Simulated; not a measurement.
# Ge2Mn2Eu, r2SCAN: a self-consistent calculation at fixed positions

Program: an electronic-structure code (development build), plane waves with its own PAW datasets. The cell is a known structure type with other elements put in, then strained and with its atoms displaced. It was generated, and needn't be a real material.

## Input

Lengths are in Å, energies in eV and positions fractional. Keys for the starting density, mixing and convergence are left out.

```yaml
crystal:
  lattice:
    - [4.103381, -0.079855, 0.078876]
    - [-2.120847, 3.674603, 0.066229]
    - [0.132208, 0.204513, 7.129588]
  atoms:
    - { symbol: Ge, position: [0.315258, 0.672066, 0.281274] }
    - { symbol: Ge, position: [0.691995, 0.316324, 0.77923] }
    - { symbol: Mn, position: [0.358599, 0.716025, 0.611727] }
    - { symbol: Mn, position: [0.734304, 0.378135, 0.380522] }
    - { symbol: Eu, position: [0.981491, 0.981425, 0.989237] }
kpoints:
  mp_grid: { grid: [5, 5, 3], shift: [0.0, 0.0, 0.0] }
magnetization:
  spin_polarized: false
scf:
  occupations: { method: fermi_dirac }
  lower_state_search: standard
hamiltonian:
  pseudopotentials: { kind: paw }
  xc: r2scan
basis:
  ecutwfc: 500
```

## Result

- Free energy: -25183.5713 eV per cell, -5036.7143 eV per atom (its zero depends on the PAW datasets)
- Energy extrapolated to zero smearing: -25183.3851 eV per cell
- Valence electrons: 75
- k-points at the start of the run: 38
- Spin: not polarised

Electrons near each atom are the smooth valence density's integral over a sphere (radii in Å: Ge 1.40, Mn 1.40, Eu 1.40). The spheres may overlap, only waves up to 11 Å⁻¹ are summed, and the values aren't ionic charges.

| Atom | Electrons |
|---|---|
| Ge 1 | 13.36 |
| Ge 2 | 13.11 |
| Mn 3 | 14.27 |
| Mn 4 | 14.43 |
| Eu 5 | 14.73 |

Long-wave Fourier components of the smooth valence density, as its integral over the cell times exp(-iG·r), in electrons:

| h k l | d, Å | Re | Im |
|---|---|---|---|
| 0 0 1 | 7.117 | -6.05 | 0.56 |
| 1 -1 0 | 3.632 | -17.5 | 0.78 |
| 0 1 0 | 3.628 | -9.08 | 4.23 |
| 0 0 2 | 3.558 | -6.19 | 9.55 |
| 1 0 0 | 3.509 | -5.35 | 3.95 |
| 0 1 1 | 3.312 | 23.9 | 0.37 |
| 1 -1 1 | 3.242 | 23.7 | -3.10 |
| 1 0 1 | 3.228 | 10.5 | 0.67 |
| 1 -1 -1 | 3.228 | 16.6 | -3.14 |
| 0 1 -1 | 3.158 | 11.7 | -9.97 |
| 1 0 -1 | 3.072 | 21.0 | 5.77 |
| 0 1 2 | 2.619 | 30.1 | -4.29 |
| 1 0 2 | 2.580 | -3.15 | 3.71 |
| 1 -1 2 | 2.549 | 31.5 | -3.17 |

This state isn't known to be the ground state.
